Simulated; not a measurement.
# Cu8Ba2S6, PBEsol: a self-consistent calculation at fixed positions

Program: an electronic-structure code (development build), plane waves with its own PAW datasets. The cell is strained, with displaced atoms. It was generated, and needn't be a real material.

## Input

Lengths are in Å, energies in eV and positions fractional. Keys for the starting density, mixing and convergence are left out.

```yaml
crystal:
  lattice:
    - [4.056993, 0.006073, 0.012368]
    - [2.018124, -6.882714, -0.001085]
    - [-0.031612, -0.010878, -10.336818]
  atoms:
    - { symbol: Cu, position: [0.097802, 0.782641, 0.462409] }
    - { symbol: Cu, position: [0.908772, 0.213039, 0.969899] }
    - { symbol: Cu, position: [0.894125, 0.226459, 0.529202] }
    - { symbol: Cu, position: [0.100732, 0.7815, 0.029124] }
    - { symbol: Ba, position: [0.268215, 0.507662, 0.753444] }
    - { symbol: Ba, position: [0.777425, 0.480016, 0.24676] }
    - { symbol: S, position: [0.057082, 0.855791, 0.256059] }
    - { symbol: S, position: [0.924716, 0.138165, 0.75065] }
    - { symbol: S, position: [0.664019, 0.690052, 0.559556] }
    - { symbol: S, position: [0.340677, 0.302918, 0.049666] }
    - { symbol: S, position: [0.356601, 0.294793, 0.450645] }
    - { symbol: S, position: [0.665698, 0.696789, 0.945892] }
    - { symbol: Cu, position: [0.508789, 0.000433, 0.632869] }
    - { symbol: Cu, position: [0.501541, 0.008819, 0.123129] }
    - { symbol: Cu, position: [0.514592, 0.996671, 0.373885] }
    - { symbol: Cu, position: [0.502684, 0.008653, 0.872043] }
kpoints:
  mp_grid: { grid: [5, 3, 2], shift: [0.5, 0.0, 0.0] }
magnetization:
  spin_polarized: false
scf:
  occupations: { method: fermi_dirac, width: 0.0249 }
  lower_state_search: "off"
hamiltonian:
  pseudopotentials: { kind: paw }
  xc: pbesol
basis:
  ecutwfc: 420
```

## Result

- Free energy: -69755.1792 eV per cell, -4359.6987 eV per atom (its zero depends on the PAW datasets)
- Energy extrapolated to zero smearing: -69755.1792 eV per cell
- Valence electrons: 208
- k-points at the start of the run: 16
- Spin: not polarised

Electrons near each atom are the smooth valence density's integral over a sphere (radii in Å: Cu 1.40, Ba 1.40, S 1.32). The spheres may overlap, only waves up to 11 Å⁻¹ are summed, and the values aren't ionic charges.

| Atom | Electrons |
|---|---|
| Cu 1 | 18.74 |
| Cu 2 | 18.74 |
| Cu 3 | 18.74 |
| Cu 4 | 18.66 |
| Ba 5 | 7.42 |
| Ba 6 | 7.37 |
| S 7 | 5.42 |
| S 8 | 5.41 |
| S 9 | 5.40 |
| S 10 | 5.52 |
| S 11 | 5.49 |
| S 12 | 5.44 |
| Cu 13 | 18.59 |
| Cu 14 | 18.62 |
| Cu 15 | 18.65 |
| Cu 16 | 18.64 |

Long-wave Fourier components of the smooth valence density, as its integral over the cell times exp(-iG·r), in electrons:

| h k l | d, Å | Re | Im |
|---|---|---|---|
| 0 0 1 | 10.337 | 1.08 | 0.60 |
| 0 1 0 | 6.886 | 69.7 | -2.31 |
| 0 1 1 | 5.736 | 15.4 | -0.60 |
| 0 1 -1 | 5.725 | -12.5 | -1.51 |
| 0 0 2 | 5.168 | 53.2 | 2.08 |
| 0 1 2 | 4.138 | 9.46 | 0.62 |
| 0 1 -2 | 4.129 | 13.3 | -2.27 |
| 1 0 0 | 3.895 | -13.0 | 3.36 |
| 1 1 0 | 3.888 | -19.3 | 4.49 |
| 1 0 -1 | 3.652 | 4.73 | 0.01 |
| 1 1 -1 | 3.646 | -6.84 | 0.36 |
| 1 0 1 | 3.637 | -4.04 | -5.81 |
| 1 1 1 | 3.633 | 5.29 | -0.49 |
| 0 0 3 | 3.446 | 2.91 | -3.82 |

This state isn't known to be the ground state.
